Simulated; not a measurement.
# Sb2W, PBE with spin-orbit coupling: a self-consistent calculation at fixed positions

Program: an electronic-structure code (development build), plane waves with its own PAW datasets. The cell is a known structure type with other elements put in, then strained and with its atoms displaced. It was generated, and needn't be a real material.

## Input

Lengths are in Å, energies in eV and positions fractional. Keys for the starting density, mixing and convergence are left out.

```yaml
crystal:
  lattice:
    - [-0.029856, 3.757506, -0.00127]
    - [3.714388, -0.029856, -0.018518]
    - [1.864824, 1.865371, -4.534155]
  atoms:
    - { symbol: Sb, position: [0.383609, 0.385672, 0.303095] }
    - { symbol: Sb, position: [0.679109, 0.703144, 0.634559] }
    - { symbol: W, position: [0.025185, 0.977275, 0.965407], spin: 1, spin_axis: [0.35551, 0.35561, -0.86438] }
kpoints:
  mp_grid: { grid: [5, 5, 4], shift: [0.5, 0.5, 0.5] }
magnetization:
  noncollinear: true
  spin_orbit: true
scf:
  occupations: { method: fermi_dirac }
hamiltonian:
  pseudopotentials: { kind: paw_fr }
  xc: pbe
basis:
  ecutwfc: 420
```

## Result

- Free energy: -23380.8283 eV per cell, -7793.6094 eV per atom (its zero depends on the PAW datasets)
- Energy extrapolated to zero smearing: -23380.7787 eV per cell
- Valence electrons: 44
- k-points at the start of the run: 100
- Spin: spinor wavefunctions, with every site's spin moment under 0.01 μB

Electrons near each atom are the smooth valence density's integral over a sphere (radii in Å: Sb 1.40, W 1.40). The spheres may overlap, only waves up to 11 Å⁻¹ are summed, and the values aren't ionic charges.

| Atom | Electrons |
|---|---|
| Sb 1 | 13.25 |
| Sb 2 | 13.24 |
| W 3 | 12.21 |

Long-wave Fourier components of the smooth valence density, as its integral over the cell times exp(-iG·r), in electrons:

| h k l | d, Å | Re | Im |
|---|---|---|---|
| 0 0 1 | 4.524 | -1.33 | -0.04 |
| 1 0 1 | 3.471 | 0.79 | 0.52 |
| 1 0 0 | 3.469 | -3.23 | 0.98 |
| 0 1 1 | 3.448 | -0.97 | 3.76 |
| 0 1 0 | 3.424 | -1.92 | 4.17 |
| 1 -1 0 | 2.663 | 21.9 | -0.61 |
| 1 1 1 | 2.620 | 20.9 | -2.98 |
| 1 0 2 | 2.353 | 18.7 | 4.12 |
| 0 1 2 | 2.353 | 18.3 | 4.45 |
| 1 0 -1 | 2.351 | 17.7 | -7.24 |
| 0 1 -1 | 2.330 | 17.5 | -6.71 |
| 1 -1 -1 | 2.301 | -1.75 | -1.78 |
| 1 -1 1 | 2.288 | -2.49 | -2.55 |
| 1 1 2 | 2.275 | -4.32 | 2.75 |

This state isn't known to be the ground state.
